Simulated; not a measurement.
# Cl8Na4Mn2, a composed functional: a self-consistent calculation at fixed positions

Program: an electronic-structure code (development build), plane waves with its own PAW datasets. The cell matches entry 2106200 of the Crystallography Open Database, at 1.043 times its volume per atom.

## Input

Lengths are in Å, energies in eV and positions fractional. Keys for the starting density, mixing and convergence are left out.

```yaml
crystal:
  lattice:
    - [7.02858756, 0.0, 0.0]
    - [0.0, 12.02872272, 0.0]
    - [0.0, 0.0, 3.91491313]
  atoms:
    - { symbol: Cl, position: [0.1215, 0.1952, 0.0] }
    - { symbol: Cl, position: [0.8785, 0.8048, 0.0] }
    - { symbol: Cl, position: [0.6215, 0.3048, 0.0] }
    - { symbol: Cl, position: [0.3785, 0.6952, 0.0] }
    - { symbol: Na, position: [0.4186, 0.1818, 0.5] }
    - { symbol: Na, position: [0.5814, 0.8182, 0.5] }
    - { symbol: Na, position: [0.9186, 0.3182, 0.5] }
    - { symbol: Na, position: [0.0814, 0.6818, 0.5] }
    - { symbol: Mn, position: [0.0, 0.0, 0.0] }
    - { symbol: Mn, position: [0.5, 0.5, 0.0] }
    - { symbol: Cl, position: [0.2399, 0.9551, 0.5] }
    - { symbol: Cl, position: [0.7601, 0.0449, 0.5] }
    - { symbol: Cl, position: [0.7399, 0.5449, 0.5] }
    - { symbol: Cl, position: [0.2601, 0.4551, 0.5] }
kpoints:
  mp_grid: { grid: [3, 2, 5], shift: [0.0, 0.0, 0.0] }
magnetization:
  spin_polarized: false
scf:
  occupations: { method: fermi_dirac }
  lower_state_search: "off"
hamiltonian:
  pseudopotentials: { kind: paw }
  xc: { exchange: r2scan, correlation: pbesol }
basis:
  ecutwfc: 500
```

## Result

- Free energy: -22489.2312 eV per cell, -1606.3737 eV per atom (its zero depends on the PAW datasets)
- Energy extrapolated to zero smearing: -22488.9837 eV per cell
- Valence electrons: 122
- k-points at the start of the run: 12
- Spin: not polarised

Electrons near each atom are the smooth valence density's integral over a sphere (radii in Å: Cl 1.28, Na 1.40, Mn 1.40). The spheres may overlap, only waves up to 11 Å⁻¹ are summed, and the values aren't ionic charges.

| Atom | Electrons |
|---|---|
| Cl 1 | 6.27 |
| Cl 2 | 6.27 |
| Cl 3 | 6.27 |
| Cl 4 | 6.27 |
| Na 5 | 8.19 |
| Na 6 | 8.19 |
| Na 7 | 8.19 |
| Na 8 | 8.19 |
| Mn 9 | 13.85 |
| Mn 10 | 13.85 |
| Cl 11 | 6.23 |
| Cl 12 | 6.23 |
| Cl 13 | 6.23 |
| Cl 14 | 6.23 |

Long-wave Fourier components of the smooth valence density, as its integral over the cell times exp(-iG·r), in electrons:

| h k l | d, Å | Re | Im |
|---|---|---|---|
| 1 1 0 | 6.069 | 22.4 | 0.00 |
| 1 -1 0 | 6.069 | 22.4 | 0.00 |
| 0 2 0 | 6.014 | 7.25 | 0.00 |
| 1 2 0 | 4.570 | -9.28 | 0.00 |
| 1 -2 0 | 4.570 | 9.28 | 0.00 |
| 0 0 1 | 3.915 | -5.66 | 0.00 |
| 2 0 0 | 3.514 | 20.7 | 0.00 |
| 1 3 0 | 3.483 | 35.8 | 0.00 |
| 1 -3 0 | 3.483 | 35.8 | 0.00 |
| 2 1 0 | 3.373 | 6.63 | 0.00 |
| 2 -1 0 | 3.373 | -6.63 | 0.00 |
| 1 1 1 | 3.290 | 34.6 | 0.00 |
| 1 1 -1 | 3.290 | 34.6 | 0.00 |
| 1 -1 1 | 3.290 | 34.6 | 0.00 |

This state isn't known to be the ground state.
